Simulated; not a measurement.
# O4Yb2H2, PBE: a self-consistent calculation at fixed positions

Program: an electronic-structure code (development build), plane waves with its own PAW datasets. The cell is strained, with displaced atoms. It was generated, and needn't be a real material.

## Input

Lengths are in Å, energies in eV and positions fractional. Keys for the starting density, mixing and convergence are left out.

```yaml
crystal:
  lattice:
    - [5.941991, -0.037567, -0.03419]
    - [-0.022912, 3.55705, -0.00898]
    - [-1.452081, -0.001077, 4.011581]
  atoms:
    - { symbol: O, position: [0.570168, 0.747557, 0.754491] }
    - { symbol: O, position: [0.429465, 0.249304, 0.233731] }
    - { symbol: Yb, position: [0.192666, 0.737099, 0.333335] }
    - { symbol: Yb, position: [0.813212, 0.238847, 0.672262] }
    - { symbol: O, position: [0.049113, 0.738626, 0.764834] }
    - { symbol: O, position: [0.942358, 0.254939, 0.23209] }
    - { symbol: H, position: [0.581618, 0.75011, 0.994846] }
    - { symbol: H, position: [0.413651, 0.235734, 0.004215] }
kpoints:
  mp_grid: { grid: [3, 5, 5], shift: [0.0, 0.5, 0.5] }
magnetization:
  spin_polarized: false
scf:
  occupations: { method: fermi_dirac }
  lower_state_search: "off"
hamiltonian:
  pseudopotentials: { kind: paw }
  xc: pbe
basis:
  ecutwfc: 420
```

## Result

- Free energy: -29899.3678 eV per cell, -3737.4210 eV per atom (its zero depends on the PAW datasets)
- Energy extrapolated to zero smearing: -29899.1300 eV per cell
- Valence electrons: 74
- k-points at the start of the run: 38
- Spin: not polarised

Electrons near each atom are the smooth valence density's integral over a sphere (radii in Å: O 0.95, Yb 1.40, H 0.66). The spheres may overlap, only waves up to 11 Å⁻¹ are summed, and the values aren't ionic charges.

| Atom | Electrons |
|---|---|
| O 1 | 5.84 |
| O 2 | 5.88 |
| Yb 3 | 22.14 |
| Yb 4 | 22.17 |
| O 5 | 5.71 |
| O 6 | 5.70 |
| H 7 | 0.97 |
| H 8 | 1.10 |

Long-wave Fourier components of the smooth valence density, as the integral over the cell of the density times exp(-iG·r), in electrons:

| h k l | d, Å | Re | Im |
|---|---|---|---|
| 1 0 0 | 5.575 | 14.6 | -0.03 |
| 0 0 1 | 4.003 | -15.1 | 0.35 |
| 1 0 -1 | 3.966 | 24.1 | -0.22 |
| 0 1 0 | 3.557 | -0.71 | -0.02 |
| 1 -1 0 | 3.017 | -29.5 | 2.78 |
| 1 1 0 | 2.980 | 28.4 | 1.78 |
| 1 0 1 | 2.822 | -32.7 | 1.09 |
| 2 0 0 | 2.788 | -9.96 | 1.24 |
| 2 0 -1 | 2.783 | 19.2 | -0.55 |
| 0 1 -1 | 2.666 | -9.57 | -2.61 |
| 1 -1 -1 | 2.654 | 23.5 | -2.12 |
| 0 1 1 | 2.652 | 9.76 | 0.89 |
| 1 1 -1 | 2.642 | -23.5 | -1.27 |
| 1 -1 1 | 2.222 | 3.87 | -0.48 |

This state isn't known to be the ground state.
